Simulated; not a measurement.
# RhN6Ba, PBE: a self-consistent calculation at fixed positions

Program: an electronic-structure code (development build), plane waves with its own PAW datasets. The cell is a known structure type with other elements put in, then strained and with its atoms displaced. It was generated, and needn't be a real material.

## Input

Lengths are in Å, energies in eV and positions fractional. Keys for the starting density, mixing and convergence are left out.

```yaml
crystal:
  lattice:
    - [3.499372, 2.050835, 2.363915]
    - [-3.530964, 2.1199, 2.351296]
    - [0.044016, -4.145613, 2.335517]
  atoms:
    - { symbol: Rh, position: [0.954069, 0.989481, 0.005072] }
    - { symbol: "N", position: [0.245663, 0.314574, 0.921575] }
    - { symbol: "N", position: [0.919049, 0.224996, 0.30755] }
    - { symbol: "N", position: [0.332197, 0.924294, 0.247949] }
    - { symbol: "N", position: [0.739728, 0.694309, 0.060964] }
    - { symbol: "N", position: [0.094897, 0.738409, 0.636579] }
    - { symbol: "N", position: [0.631828, 0.046801, 0.720591] }
    - { symbol: Ba, position: [0.49132, 0.478173, 0.528254] }
kpoints:
  mp_grid: { grid: [4, 4, 4], shift: [0.0, 0.5, 0.0] }
magnetization:
  spin_polarized: false
scf:
  occupations: { method: fermi_dirac }
  lower_state_search: "off"
hamiltonian:
  pseudopotentials: { kind: paw }
  xc: pbe
basis:
  ecutwfc: 420
```

## Result

- Free energy: -14637.8933 eV per cell, -1829.7367 eV per atom (its zero depends on the PAW datasets)
- Energy extrapolated to zero smearing: -14637.7555 eV per cell
- Valence electrons: 57
- k-points at the start of the run: 32
- Spin: not polarised

Electrons near each atom are the smooth valence density's integral over a sphere (radii in Å: Rh 1.40, N 1.02, Ba 1.40). The spheres may overlap, only waves up to 11 Å⁻¹ are summed, and the values aren't ionic charges.

| Atom | Electrons |
|---|---|
| Rh 1 | 17.72 |
| N 2 | 4.40 |
| N 3 | 4.74 |
| N 4 | 4.35 |
| N 5 | 4.77 |
| N 6 | 4.37 |
| N 7 | 4.48 |
| Ba 8 | 7.57 |

Long-wave Fourier components of the smooth valence density, as its integral over the cell times exp(-iG·r), in electrons:

| h k l | d, Å | Re | Im |
|---|---|---|---|
| 0 0 1 | 4.652 | 10.1 | 0.28 |
| 0 1 0 | 4.646 | 12.3 | 0.87 |
| 1 0 0 | 4.616 | 8.83 | 2.63 |
| 0 1 -1 | 3.607 | 13.6 | 2.70 |
| 1 0 -1 | 3.546 | 12.2 | 6.33 |
| 1 -1 0 | 3.515 | 12.9 | 3.19 |
| 1 1 0 | 3.078 | 9.58 | 4.29 |
| 1 0 1 | 3.061 | 11.7 | 1.46 |
| 0 1 1 | 3.040 | 10.8 | -1.05 |
| 1 1 -1 | 2.857 | 11.0 | 3.19 |
| 1 -1 1 | 2.827 | 14.6 | 2.93 |
| 1 -1 -1 | 2.782 | 13.5 | 3.01 |
| 1 1 1 | 2.350 | -8.40 | -0.40 |
| 0 0 2 | 2.326 | 5.97 | -2.64 |

This state isn't known to be the ground state.
